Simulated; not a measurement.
# RbSr2Au, a composed functional: a self-consistent calculation at fixed positions

Program: an electronic-structure code (development build), plane waves with its own PAW datasets. The cell is a known structure type with other elements put in, then strained and with its atoms displaced. It was generated, and needn't be a real material.

## Input

Lengths are in Å, energies in eV and positions fractional. Keys for the starting density, mixing and convergence are left out.

```yaml
crystal:
  lattice:
    - [0.02434, 4.007061, 3.953005]
    - [3.868426, 0.010279, 3.967066]
    - [3.89369, 4.046386, -0.014985]
  atoms:
    - { symbol: Rb, position: [0.094776, 0.925163, 0.000557] }
    - { symbol: Sr, position: [0.237378, 0.221774, 0.295823] }
    - { symbol: Au, position: [0.722674, 0.69013, 0.751314] }
    - { symbol: Sr, position: [0.550783, 0.444658, 0.398302] }
kpoints:
  mp_grid: { grid: [4, 4, 4], shift: [0.5, 0.5, 0.0] }
magnetization:
  spin_polarized: false
scf:
  occupations: { method: fermi_dirac }
  lower_state_search: "off"
hamiltonian:
  pseudopotentials: { kind: paw }
  xc: { exchange: { rpbe: 0.23, rpw86: 0.77 }, correlation: pbesol }
basis:
  ecutwfc: 420
```

## Result

- Free energy: -23695.4566 eV per cell, -5923.8641 eV per atom (its zero depends on the PAW datasets)
- Energy extrapolated to zero smearing: -23695.3832 eV per cell
- Valence electrons: 48
- k-points at the start of the run: 32
- Spin: not polarised

Electrons near each atom are the smooth valence density's integral over a sphere (radii in Å: Rb 1.40, Sr 1.40, Au 1.40). The spheres may overlap, only waves up to 11 Å⁻¹ are summed, and the values aren't ionic charges.

| Atom | Electrons |
|---|---|
| Rb 1 | 7.60 |
| Sr 2 | 8.16 |
| Au 3 | 17.80 |
| Sr 4 | 8.17 |

Long-wave Fourier components of the smooth valence density, as its integral over the cell times exp(-iG·r), in electrons:

| h k l | d, Å | Re | Im |
|---|---|---|---|
| 0 0 1 | 4.593 | -1.06 | 4.95 |
| 1 1 1 | 4.570 | 8.91 | -11.4 |
| 0 1 0 | 4.553 | -5.34 | 8.18 |
| 1 0 0 | 4.533 | -3.42 | 7.24 |
| 1 0 1 | 4.021 | -9.81 | -2.26 |
| 1 1 0 | 3.967 | -6.55 | -9.49 |
| 0 1 1 | 3.869 | -11.0 | 2.94 |
| 0 1 -1 | 2.835 | 21.5 | 6.60 |
| 2 1 1 | 2.814 | 19.2 | 6.30 |
| 1 1 2 | 2.806 | 18.3 | 7.79 |
| 1 -1 0 | 2.771 | 19.8 | -8.39 |
| 1 0 -1 | 2.770 | 20.0 | -1.98 |
| 1 2 1 | 2.770 | 16.3 | 13.9 |
| 1 0 2 | 2.427 | 3.50 | -10.6 |

This state isn't known to be the ground state.
